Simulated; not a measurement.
# CdNa4P2, PBEsol: a self-consistent calculation at fixed positions

Program: an electronic-structure code (development build), plane waves with its own PAW datasets. The cell is strained, with displaced atoms. It was generated, and needn't be a real material.

## Input

Lengths are in Å, energies in eV and positions fractional. Keys for the starting density, mixing and convergence are left out.

```yaml
crystal:
  lattice:
    - [2.79125, 4.97172, -0.166798]
    - [-2.885253, 5.025993, -0.085475]
    - [-2.982676, 1.462813, 9.068368]
  atoms:
    - { symbol: Cd, position: [0.990645, 0.992401, 0.005953] }
    - { symbol: Na, position: [0.348695, 0.222358, 0.180323] }
    - { symbol: Na, position: [0.610024, 0.791001, 0.826517] }
    - { symbol: P, position: [0.107077, 0.799885, 0.258225] }
    - { symbol: P, position: [0.931386, 0.192665, 0.734548] }
    - { symbol: Na, position: [0.227422, 0.565075, 0.619699] }
    - { symbol: Na, position: [0.807341, 0.391407, 0.377678] }
kpoints:
  mp_grid: { grid: [4, 4, 2], shift: [0.5, 0.5, 0.0] }
magnetization:
  spin_polarized: false
scf:
  occupations: { method: cold, width: 0.1254 }
  lower_state_search: "off"
hamiltonian:
  pseudopotentials: { kind: paw }
  xc: pbesol
basis:
  ecutwfc: 420
```

## Result

- Free energy: -15568.3244 eV per cell, -2224.0463 eV per atom (its zero depends on the PAW datasets)
- Energy extrapolated to zero smearing: -15568.3244 eV per cell
- Valence electrons: 66
- k-points at the start of the run: 16
- Spin: not polarised

Electrons near each atom are the smooth valence density's integral over a sphere (radii in Å: Cd 1.40, Na 1.40, P 1.39). The spheres may overlap, only waves up to 11 Å⁻¹ are summed, and the values aren't ionic charges.

| Atom | Electrons |
|---|---|
| Cd 1 | 18.89 |
| Na 2 | 8.14 |
| Na 3 | 8.14 |
| P 4 | 4.33 |
| P 5 | 4.19 |
| Na 6 | 8.13 |
| Na 7 | 8.13 |

Long-wave Fourier components of the smooth valence density, as its integral over the cell times exp(-iG·r), in electrons:

| h k l | d, Å | Re | Im |
|---|---|---|---|
| 0 0 1 | 9.058 | 13.5 | -0.95 |
| 1 1 0 | 4.956 | 13.8 | 0.21 |
| 0 1 1 | 4.895 | 15.6 | 1.82 |
| 1 0 0 | 4.772 | 16.2 | -1.50 |
| 1 0 -1 | 4.678 | 12.3 | 3.43 |
| 0 1 0 | 4.673 | 9.31 | -1.04 |
| 1 1 1 | 4.611 | 8.43 | 0.43 |
| 0 0 2 | 4.529 | 1.07 | -1.14 |
| 1 1 -1 | 4.125 | 5.90 | 1.57 |
| 0 1 2 | 4.015 | 6.66 | 1.56 |
| 1 0 1 | 3.878 | 5.46 | -1.60 |
| 1 0 -2 | 3.730 | 38.1 | 3.53 |
| 0 1 -1 | 3.670 | 37.6 | 2.78 |
| 1 1 2 | 3.587 | 37.4 | 1.87 |

This state isn't known to be the ground state.
